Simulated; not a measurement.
# ZnO4C4H4, r2SCAN: a self-consistent calculation at fixed positions

Program: an electronic-structure code (development build), plane waves with its own PAW datasets. The cell is strained, with displaced atoms. It was generated, and needn't be a real material.

## Input

Lengths are in Å, energies in eV and positions fractional. Keys for the starting density, mixing and convergence are left out.

```yaml
crystal:
  lattice:
    - [3.586072, 2.941396, 0.064258]
    - [3.710415, -3.098999, 0.016192]
    - [1.846739, -0.088874, -5.767606]
  atoms:
    - { symbol: Zn, position: [0.991858, 0.00391, 0.000806] }
    - { symbol: O, position: [0.801645, 0.194261, 0.74628] }
    - { symbol: O, position: [0.809097, 0.194198, 0.253921] }
    - { symbol: C, position: [0.394839, 0.415549, 0.586201] }
    - { symbol: C, position: [0.587079, 0.6094, 0.411515] }
    - { symbol: H, position: [0.230444, 0.534588, 0.675253] }
    - { symbol: H, position: [0.466377, 0.763694, 0.333643] }
    - { symbol: H, position: [0.29675, 0.302884, 0.500542] }
    - { symbol: H, position: [0.703752, 0.707105, 0.491833] }
    - { symbol: C, position: [0.548566, 0.203767, 0.754495] }
    - { symbol: C, position: [0.800294, 0.462364, 0.245649] }
    - { symbol: O, position: [0.399968, 0.015893, 0.908984] }
    - { symbol: O, position: [0.989564, 0.58558, 0.10527] }
kpoints:
  mp_grid: { grid: [4, 4, 3], shift: [0.5, 0.5, 0.5] }
magnetization:
  spin_polarized: false
scf:
  occupations: { method: fermi_dirac }
  lower_state_search: "off"
hamiltonian:
  pseudopotentials: { kind: paw }
  xc: r2scan
basis:
  ecutwfc: 500
```

## Result

- Free energy: -6669.0898 eV per cell, -513.0069 eV per atom (its zero depends on the PAW datasets)
- Energy extrapolated to zero smearing: -6669.0898 eV per cell
- Valence electrons: 56
- k-points at the start of the run: 24
- Spin: not polarised

Electrons near each atom are the smooth valence density's integral over a sphere (radii in Å: Zn 1.40, O 0.95, C 1.06, H 0.66). The spheres may overlap, only waves up to 11 Å⁻¹ are summed, and the values aren't ionic charges.

| Atom | Electrons |
|---|---|
| Zn 1 | 12.05 |
| O 2 | 6.20 |
| O 3 | 6.00 |
| C 4 | 4.98 |
| C 5 | 5.07 |
| H 6 | 0.99 |
| H 7 | 1.10 |
| H 8 | 0.93 |
| H 9 | 0.95 |
| C 10 | 5.97 |
| C 11 | 5.79 |
| O 12 | 5.97 |
| O 13 | 6.08 |

Long-wave Fourier components of the smooth valence density, as its integral over the cell times exp(-iG·r), in electrons:

| h k l | d, Å | Re | Im |
|---|---|---|---|
| 0 0 1 | 5.787 | 11.2 | -0.56 |
| 0 1 0 | 4.644 | 5.94 | -10.2 |
| 1 0 0 | 4.485 | 6.24 | 10.0 |
| 0 1 1 | 4.059 | 21.5 | 8.77 |
| 1 0 1 | 3.893 | 20.5 | -9.35 |
| 1 1 0 | 3.485 | 10.8 | 0.01 |
| 1 1 1 | 3.470 | -4.93 | 0.52 |
| 0 1 -1 | 3.301 | 8.32 | -6.26 |
| 1 0 -1 | 3.276 | 8.27 | 5.96 |
| 1 -1 0 | 3.018 | -2.04 | -0.57 |
| 0 0 2 | 2.893 | 1.17 | -0.19 |
| 0 1 2 | 2.724 | 5.26 | 18.0 |
| 1 -1 -1 | 2.695 | -2.12 | -4.94 |
| 1 1 -1 | 2.660 | 5.94 | -0.57 |

This state isn't known to be the ground state.
